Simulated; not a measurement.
# O8Fe2Ir2, PBEsol: a self-consistent calculation at fixed positions

Program: an electronic-structure code (development build), plane waves with its own PAW datasets. The cell is a known structure type with other elements put in, at an estimated volume. It was generated, and needn't be a real material.

## Input

Lengths are in Å, energies in eV and positions fractional. Keys for the starting density, mixing and convergence are left out.

```yaml
crystal:
  lattice:
    - [4.64150823, 2.8286572, 0.0]
    - [4.64150823, -2.8286572, 0.0]
    - [0.15904172, 0.0, -4.57713106]
  atoms:
    - { symbol: O, position: [0.1249, 0.1249, 0.218] }
    - { symbol: O, position: [0.8751, 0.8751, 0.782] }
    - { symbol: Fe, position: [0.253, 0.253, 0.495] }
    - { symbol: Fe, position: [0.747, 0.747, 0.505] }
    - { symbol: O, position: [0.3786, 0.918, 0.7067] }
    - { symbol: O, position: [0.082, 0.6214, 0.2933] }
    - { symbol: O, position: [0.6214, 0.082, 0.2933] }
    - { symbol: O, position: [0.918, 0.3786, 0.7067] }
    - { symbol: O, position: [0.4104, 0.4104, 0.755] }
    - { symbol: O, position: [0.5896, 0.5896, 0.245] }
    - { symbol: Ir, position: [0.7737, 0.2263, 0.0] }
    - { symbol: Ir, position: [0.2263, 0.7737, 0.0] }
kpoints:
  mp_grid: { grid: [4, 4, 4], shift: [0.5, 0.5, 0.0] }
magnetization:
  spin_polarized: false
scf:
  occupations: { method: gaussian, width: 0.0645 }
  lower_state_search: "off"
hamiltonian:
  pseudopotentials: { kind: paw }
  xc: pbesol
basis:
  ecutwfc: 420
```

## Result

- Free energy: -36972.5297 eV per cell, -3081.0441 eV per atom (its zero depends on the PAW datasets)
- Energy extrapolated to zero smearing: -36972.5142 eV per cell
- Valence electrons: 114
- k-points at the start of the run: 22
- Spin: not polarised

Electrons near each atom are the smooth valence density's integral over a sphere (radii in Å: O 0.95, Fe 1.40, Ir 1.40). The spheres may overlap, only waves up to 11 Å⁻¹ are summed, and the values aren't ionic charges.

| Atom | Electrons |
|---|---|
| O 1 | 5.72 |
| O 2 | 5.72 |
| Fe 3 | 17.11 |
| Fe 4 | 17.11 |
| O 5 | 5.71 |
| O 6 | 5.71 |
| O 7 | 5.71 |
| O 8 | 5.71 |
| O 9 | 5.60 |
| O 10 | 5.60 |
| Ir 11 | 16.62 |
| Ir 12 | 16.62 |

Long-wave Fourier components of the smooth valence density, as its integral over the cell times exp(-iG·r), in electrons:

| h k l | d, Å | Re | Im |
|---|---|---|---|
| 0 1 0 | 4.830 | 3.52 | 0.00 |
| 1 0 0 | 4.830 | 3.52 | 0.00 |
| 1 1 0 | 4.639 | -2.38 | 0.00 |
| 0 0 1 | 4.577 | -4.14 | 0.00 |
| 0 1 1 | 3.353 | 3.95 | 0.00 |
| 1 0 1 | 3.353 | 3.95 | 0.00 |
| 1 1 1 | 3.316 | 46.2 | 0.00 |
| 0 1 -1 | 3.293 | 4.74 | 0.00 |
| 1 0 -1 | 3.293 | 4.74 | 0.00 |
| 1 1 -1 | 3.203 | 45.5 | 0.00 |
| 1 -1 0 | 2.829 | 4.88 | 0.00 |
| 2 1 0 | 2.713 | -2.90 | 0.00 |
| 1 2 0 | 2.713 | -2.90 | 0.00 |
| 0 2 0 | 2.415 | -26.8 | 0.00 |

This state isn't known to be the ground state.
